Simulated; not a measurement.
# I2Se3, PBEsol with spin-orbit coupling: a self-consistent calculation at fixed positions

Program: an electronic-structure code (development build), plane waves with its own PAW datasets. The cell is a known structure type with other elements put in, then strained and with its atoms displaced. It was generated, and needn't be a real material.

## Input

Lengths are in Å, energies in eV and positions fractional. Keys for the starting density, mixing and convergence are left out.

```yaml
crystal:
  lattice:
    - [2.158424, 3.701195, -0.014798]
    - [-2.174207, 3.710307, -0.094442]
    - [0.188758, -2.615811, 9.632274]
  atoms:
    - { symbol: I, position: [0.38143, 0.370678, 0.187292] }
    - { symbol: I, position: [0.516502, 0.658567, 0.800152] }
    - { symbol: Se, position: [0.058244, 0.891249, 0.956968] }
    - { symbol: Se, position: [0.282535, 0.162384, 0.622741] }
    - { symbol: Se, position: [0.837038, 0.779923, 0.354413] }
kpoints:
  mp_grid: { grid: [5, 5, 2], shift: [0.0, 0.0, 0.5] }
magnetization:
  noncollinear: true
  spin_orbit: true
scf:
  occupations: { method: fermi_dirac }
hamiltonian:
  pseudopotentials: { kind: paw_fr }
  xc: pbesol
basis:
  ecutwfc: 420
```

## Result

- Free energy: -31140.3360 eV per cell, -6228.0672 eV per atom (its zero depends on the PAW datasets)
- Energy extrapolated to zero smearing: -31140.2565 eV per cell
- Valence electrons: 82
- k-points at the start of the run: 25
- Spin: spinor wavefunctions, with every site's spin moment under 0.01 μB

Electrons near each atom are the smooth valence density's integral over a sphere (radii in Å: I 1.40, Se 1.40). The spheres may overlap, only waves up to 11 Å⁻¹ are summed, and the values aren't ionic charges.

| Atom | Electrons |
|---|---|
| I 1 | 14.94 |
| I 2 | 14.99 |
| Se 3 | 14.93 |
| Se 4 | 14.70 |
| Se 5 | 14.63 |

Long-wave Fourier components of the smooth valence density, as its integral over the cell times exp(-iG·r), in electrons:

| h k l | d, Å | Re | Im |
|---|---|---|---|
| 0 0 1 | 9.588 | 5.46 | 3.03 |
| 0 0 2 | 4.794 | -11.7 | 4.83 |
| 1 0 0 | 3.710 | -4.95 | -12.7 |
| 0 1 0 | 3.691 | 3.64 | 10.5 |
| 1 1 -1 | 3.688 | -2.43 | -4.18 |
| 0 1 -1 | 3.666 | 0.54 | 0.72 |
| 1 0 -1 | 3.598 | -7.11 | 1.95 |
| 1 1 0 | 3.562 | -3.39 | 8.88 |
| 1 0 1 | 3.337 | 10.8 | -10.8 |
| 1 1 -2 | 3.334 | 6.97 | -9.98 |
| 0 1 1 | 3.258 | -3.73 | 13.0 |
| 0 1 -2 | 3.208 | 51.4 | -1.12 |
| 0 0 3 | 3.196 | 7.38 | 9.99 |
| 1 0 -2 | 3.107 | 44.5 | -14.6 |

This state isn't known to be the ground state.
